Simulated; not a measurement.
# Ta2O5, a composed functional: a self-consistent calculation at fixed positions

Program: an electronic-structure code (development build), plane waves with its own PAW datasets. The cell is strained, with displaced atoms. It was generated, and needn't be a real material.

## Input

Lengths are in Å, energies in eV and positions fractional. Keys for the starting density, mixing and convergence are left out.

```yaml
crystal:
  lattice:
    - [2.65133713, 2.35263197, -0.03357858]
    - [2.655722, -2.35750776, -0.02718366]
    - [1.92152345, 0.0058613, -5.69151281]
  atoms:
    - { symbol: Ta, position: [0.22065591, 0.20293662, 0.71996672] }
    - { symbol: Ta, position: [0.80279549, 0.76988131, 0.2589906] }
    - { symbol: O, position: [0.35655312, 0.01080327, 0.04963768] }
    - { symbol: O, position: [0.97477813, 0.63583739, 0.94198043] }
    - { symbol: O, position: [0.77838608, 0.42416874, 0.67734844] }
    - { symbol: O, position: [0.60340124, 0.22468859, 0.3140909] }
    - { symbol: O, position: [0.19739016, 0.81839379, 0.49957923] }
kpoints:
  mp_grid: { grid: [3, 3, 2], shift: [0, 0, 0] }
magnetization:
  spin_polarized: false
scf:
  occupations: { method: gaussian, width: 0.0509 }
hamiltonian:
  pseudopotentials: { kind: paw }
  xc:
    exchange: pbe
    correlation: pbe
    exx: { coeff: 0.324, omega: 0.326 }
basis:
  ecutwfc: 420
```

## Result

The hybrid ran on the mesh above. Its free energy and density were then corrected to a 5×5×3 mesh, by adding the change that a PBE run showed between the two meshes.

- Free energy: -22702.4741 eV per cell, -3243.2106 eV per atom (its zero depends on the PAW datasets)
- Valence electrons: 56
- k-points at the start of the run: 10
- Spin: not polarised

Electrons near each atom are the smooth valence density's integral over a sphere (radii in Å: Ta 1.40, O 0.95). The spheres may overlap, only waves up to 11 Å⁻¹ are summed, and the values aren't ionic charges.

| Atom | Electrons |
|---|---|
| Ta 1 | 11.71 |
| Ta 2 | 11.66 |
| O 3 | 5.77 |
| O 4 | 5.79 |
| O 5 | 5.99 |
| O 6 | 5.98 |
| O 7 | 5.82 |

Long-wave Fourier components of the smooth valence density, as its integral over the cell times exp(-iG·r), in electrons:

| h k l | d, Å | Re | Im |
|---|---|---|---|
| 0 0 1 | 5.669 | -2.02 | -0.03 |
| 0 1 0 | 3.436 | 3.17 | 1.00 |
| 1 0 0 | 3.427 | 4.05 | -0.21 |
| 0 1 1 | 3.284 | 10.4 | -3.57 |
| 1 0 1 | 3.283 | 11.0 | 5.20 |
| 0 0 2 | 2.835 | -5.86 | -1.47 |
| 0 1 -1 | 2.683 | -6.81 | 7.48 |
| 1 0 -1 | 2.675 | -7.32 | -5.95 |
| 1 1 1 | 2.635 | -0.08 | -0.23 |
| 1 1 0 | 2.504 | -7.62 | -1.20 |
| 1 0 2 | 2.480 | -1.87 | -9.07 |
| 0 1 2 | 2.477 | -0.64 | 7.84 |
| 1 -1 0 | 2.355 | -2.65 | -15.9 |
| 1 1 2 | 2.290 | -3.85 | 0.06 |

This state isn't known to be the ground state.
